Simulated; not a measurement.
# ZrAl4O6K2, PBE: a self-consistent calculation at fixed positions

Program: an electronic-structure code (development build), plane waves with its own PAW datasets. The cell is a known structure type with other elements put in, at an estimated volume. It was generated, and needn't be a real material.

## Input

Lengths are in Å, energies in eV and positions fractional. Keys for the starting density, mixing and convergence are left out.

```yaml
crystal:
  lattice:
    - [6.22396, 0.0, 0.0]
    - [-3.11198, 5.390112, 0.0]
    - [0.0, 0.0, 5.364544]
  atoms:
    - { symbol: Zr, position: [0.0, 0.0, 0.0] }
    - { symbol: Al, position: [0.5, 0.5, 0.0] }
    - { symbol: Al, position: [0.5, 0.0, 0.0] }
    - { symbol: Al, position: [0.0, 0.5, 0.0] }
    - { symbol: O, position: [0.1592, 0.8408, 0.2164] }
    - { symbol: O, position: [0.1592, 0.3184, 0.2164] }
    - { symbol: O, position: [0.6816, 0.8408, 0.2164] }
    - { symbol: O, position: [0.8408, 0.1592, 0.7836] }
    - { symbol: O, position: [0.3184, 0.1592, 0.7836] }
    - { symbol: O, position: [0.8408, 0.6816, 0.7836] }
    - { symbol: K, position: [0.3333, 0.6667, 0.6259] }
    - { symbol: K, position: [0.6667, 0.3333, 0.3741] }
    - { symbol: Al, position: [0.0, 0.0, 0.5] }
kpoints:
  mp_grid: { grid: [4, 4, 4], shift: [0.0, 0.0, 0.5] }
magnetization:
  spin_polarized: false
scf:
  occupations: { method: fermi_dirac, width: 0.0264 }
  lower_state_search: "off"
hamiltonian:
  pseudopotentials: { kind: paw }
  xc: pbe
basis:
  ecutwfc: 420
```

## Result

- Free energy: -12815.3790 eV per cell, -985.7984 eV per atom (its zero depends on the PAW datasets)
- Energy extrapolated to zero smearing: -12815.3757 eV per cell
- Valence electrons: 78
- k-points at the start of the run: 20
- Spin: not polarised

Electrons near each atom are the smooth valence density's integral over a sphere (radii in Å: Zr 1.40, Al 1.40, O 0.95, K 1.40). The spheres may overlap, only waves up to 11 Å⁻¹ are summed, and the values aren't ionic charges.

| Atom | Electrons |
|---|---|
| Zr 1 | 10.82 |
| Al 2 | 2.21 |
| Al 3 | 2.21 |
| Al 4 | 2.21 |
| O 5 | 5.67 |
| O 6 | 5.67 |
| O 7 | 5.67 |
| O 8 | 5.67 |
| O 9 | 5.67 |
| O 10 | 5.67 |
| K 11 | 8.04 |
| K 12 | 8.04 |
| Al 13 | 2.05 |

Long-wave Fourier components of the smooth valence density, as its integral over the cell times exp(-iG·r), in electrons:

| h k l | d, Å | Re | Im |
|---|---|---|---|
| 0 1 0 | 5.390 | 9.27 | 0.00 |
| 1 0 0 | 5.390 | 9.27 | 0.00 |
| 1 -1 0 | 5.390 | 9.26 | 0.00 |
| 0 0 1 | 5.364 | 9.79 | 0.00 |
| 0 1 1 | 3.802 | 11.2 | 0.00 |
| 0 1 -1 | 3.802 | 10.8 | 0.00 |
| 1 0 1 | 3.802 | 10.8 | 0.00 |
| 1 0 -1 | 3.802 | 11.2 | 0.00 |
| 1 -1 1 | 3.802 | 11.2 | 0.00 |
| 1 -1 -1 | 3.802 | 10.8 | 0.00 |
| 1 1 0 | 3.112 | 7.94 | 0.00 |
| 1 -2 0 | 3.112 | 7.94 | 0.00 |
| 2 -1 0 | 3.112 | 7.94 | 0.00 |
| 0 2 0 | 2.695 | -10.9 | 0.00 |

This state isn't known to be the ground state.
